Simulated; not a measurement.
# Pr2Pd2K2O6, a composed functional: a self-consistent calculation at fixed positions

Program: an electronic-structure code (development build), plane waves with its own PAW datasets. The cell is strained, with displaced atoms. It was generated, and needn't be a real material.

## Input

Lengths are in Å, energies in eV and positions fractional. Keys for the starting density, mixing and convergence are left out.

```yaml
crystal:
  lattice:
    - [0.006258, 3.977987, 0.00135]
    - [6.765475, -1.978508, 0.109578]
    - [1.852969, 0.000623, -7.2621]
  atoms:
    - { symbol: Pr, position: [0.665866, 0.302499, 0.92812] }
    - { symbol: Pr, position: [0.354378, 0.701207, 0.075299] }
    - { symbol: Pd, position: [0.001502, 0.023985, 0.216832] }
    - { symbol: Pd, position: [0.985498, 0.973108, 0.772891] }
    - { symbol: K, position: [0.360233, 0.712041, 0.55986] }
    - { symbol: K, position: [0.6294, 0.286259, 0.440029] }
    - { symbol: O, position: [0.841324, 0.668395, 0.869368] }
    - { symbol: O, position: [0.180343, 0.339714, 0.132365] }
    - { symbol: O, position: [0.492825, 0.988745, 0.801733] }
    - { symbol: O, position: [0.491623, 0.017861, 0.20041] }
    - { symbol: O, position: [0.152234, 0.311519, 0.719612] }
    - { symbol: O, position: [0.846454, 0.701781, 0.276613] }
kpoints:
  mp_grid: { grid: [5, 3, 3], shift: [0.0, 0.5, 0.0] }
magnetization:
  spin_polarized: false
scf:
  occupations: { method: methfessel_paxton, width: 0.2448 }
  lower_state_search: "off"
hamiltonian:
  pseudopotentials: { kind: paw }
  xc:
    exchange: { pbe: { weight: 1.0, kappa: 0.744, mu: 0.2732 } }
    correlation: pbesol
basis:
  ecutwfc: 420
```

## Result

- Free energy: -34583.7915 eV per cell, -2881.9826 eV per atom (its zero depends on the PAW datasets)
- Energy extrapolated to zero smearing: -34583.7723 eV per cell
- Valence electrons: 116
- k-points at the start of the run: 23
- Spin: not polarised

Electrons near each atom are the smooth valence density's integral over a sphere (radii in Å: Pr 1.40, Pd 1.40, K 1.40, O 0.95). The spheres may overlap, only waves up to 11 Å⁻¹ are summed, and the values aren't ionic charges.

| Atom | Electrons |
|---|---|
| Pr 1 | 10.36 |
| Pr 2 | 10.37 |
| Pd 3 | 17.59 |
| Pd 4 | 17.55 |
| K 5 | 7.87 |
| K 6 | 7.87 |
| O 7 | 5.64 |
| O 8 | 5.63 |
| O 9 | 5.69 |
| O 10 | 5.71 |
| O 11 | 5.56 |
| O 12 | 5.58 |

Long-wave Fourier components of the smooth valence density, as its integral over the cell times exp(-iG·r), in electrons:

| h k l | d, Å | Re | Im |
|---|---|---|---|
| 0 0 1 | 7.291 | 20.0 | -0.11 |
| 0 1 0 | 6.586 | 23.6 | 0.41 |
| 0 1 1 | 5.570 | 3.88 | -0.12 |
| 0 1 -1 | 4.406 | 3.21 | 0.21 |
| 1 0 0 | 3.811 | 11.4 | 0.56 |
| 1 -1 0 | 3.805 | 11.8 | 0.51 |
| 0 0 2 | 3.646 | -25.7 | -1.90 |
| 0 1 2 | 3.557 | -28.3 | -1.50 |
| 1 0 1 | 3.474 | 2.50 | 1.67 |
| 1 -1 -1 | 3.470 | 0.98 | 0.93 |
| 0 2 1 | 3.301 | -5.40 | 0.46 |
| 0 2 0 | 3.293 | 1.07 | 1.03 |
| 1 0 -1 | 3.289 | 5.21 | -0.44 |
| 1 -1 1 | 3.284 | 3.80 | -0.51 |

This state isn't known to be the ground state.
